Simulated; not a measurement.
# Si2Er2Al, r2SCAN: a self-consistent calculation at fixed positions

Program: an electronic-structure code (development build), plane waves with its own PAW datasets. The cell matches entry 1526750 of the Crystallography Open Database, at 0.960 times its volume per atom.

## Input

Lengths are in Å, energies in eV and positions fractional. Keys for the starting density, mixing and convergence are left out.

```yaml
crystal:
  lattice:
    - [-4.20726512, 2.82112196, 1.9785837]
    - [4.20726512, -2.82112196, 1.9785837]
    - [4.20726512, 2.82112196, -1.9785837]
  atoms:
    - { symbol: Si, position: [0.79, 0.5, 0.29] }
    - { symbol: Si, position: [0.21, 0.5, 0.71] }
    - { symbol: Er, position: [0.5, 0.21218, 0.71218], spin: 3.0 }
    - { symbol: Er, position: [0.5, 0.78782, 0.28782], spin: -3.0 }
    - { symbol: Al, position: [0.0, 0.0, 0.0] }
kpoints:
  mp_grid: { grid: [6, 5, 4], shift: [0.0, 0.5, 0.0] }
magnetization:
  spin_polarized: true
scf:
  occupations: { method: methfessel_paxton, width: 0.0137 }
hamiltonian:
  pseudopotentials: { kind: paw }
  xc: r2scan
basis:
  ecutwfc: 500
```

## Result

- Free energy: -26021.4441 eV per cell, -5204.2888 eV per atom (its zero depends on the PAW datasets)
- Energy extrapolated to zero smearing: -26021.4441 eV per cell
- Valence electrons: 55
- k-points at the start of the run: 62
- Spin: collinear
- Total spin moment of the cell: about 0.0 μB

Electrons near each atom are the smooth valence density's integral over a sphere (radii in Å: Si 1.40, Er 1.40, Al 1.40). The spheres may overlap, only waves up to 11 Å⁻¹ are summed, and the values aren't ionic charges. The spin moments are the program's own, from other spheres that don't overlap.

| Atom | Electrons | Spin moment, μB |
|---|---|---|
| Si 1 | 3.63 | 0.00 |
| Si 2 | 3.63 | 0.00 |
| Er 3 | 19.94 | 3.02 |
| Er 4 | 19.95 | -3.01 |
| Al 5 | 2.24 | 0.00 |

Long-wave Fourier components of the smooth valence density, as its integral over the cell times exp(-iG·r), in electrons:

| h k l | d, Å | Re | Im |
|---|---|---|---|
| 0 0 1 | 4.686 | -8.13 | 0.00 |
| 1 -1 0 | 4.686 | -8.13 | 0.00 |
| 1 -1 -1 | 4.207 | -25.1 | 0.00 |
| 0 1 0 | 3.581 | 5.10 | 0.00 |
| 1 0 -1 | 3.581 | 5.09 | 0.00 |
| 0 1 -1 | 3.240 | -28.8 | 0.00 |
| 1 0 0 | 3.240 | -28.8 | 0.00 |
| 1 -1 1 | 2.821 | 26.2 | 0.00 |
| 0 1 1 | 2.567 | 23.2 | 0.00 |
| 1 0 -2 | 2.567 | 23.2 | 0.00 |
| 1 -2 0 | 2.567 | 23.2 | 0.00 |
| 2 -1 -1 | 2.567 | 23.2 | 0.00 |
| 1 -1 -2 | 2.512 | 16.2 | 0.00 |
| 2 -2 -1 | 2.512 | 16.2 | 0.00 |

This state isn't known to be the ground state. An open f shell has many self-consistent states, and a run often ends in a higher one.
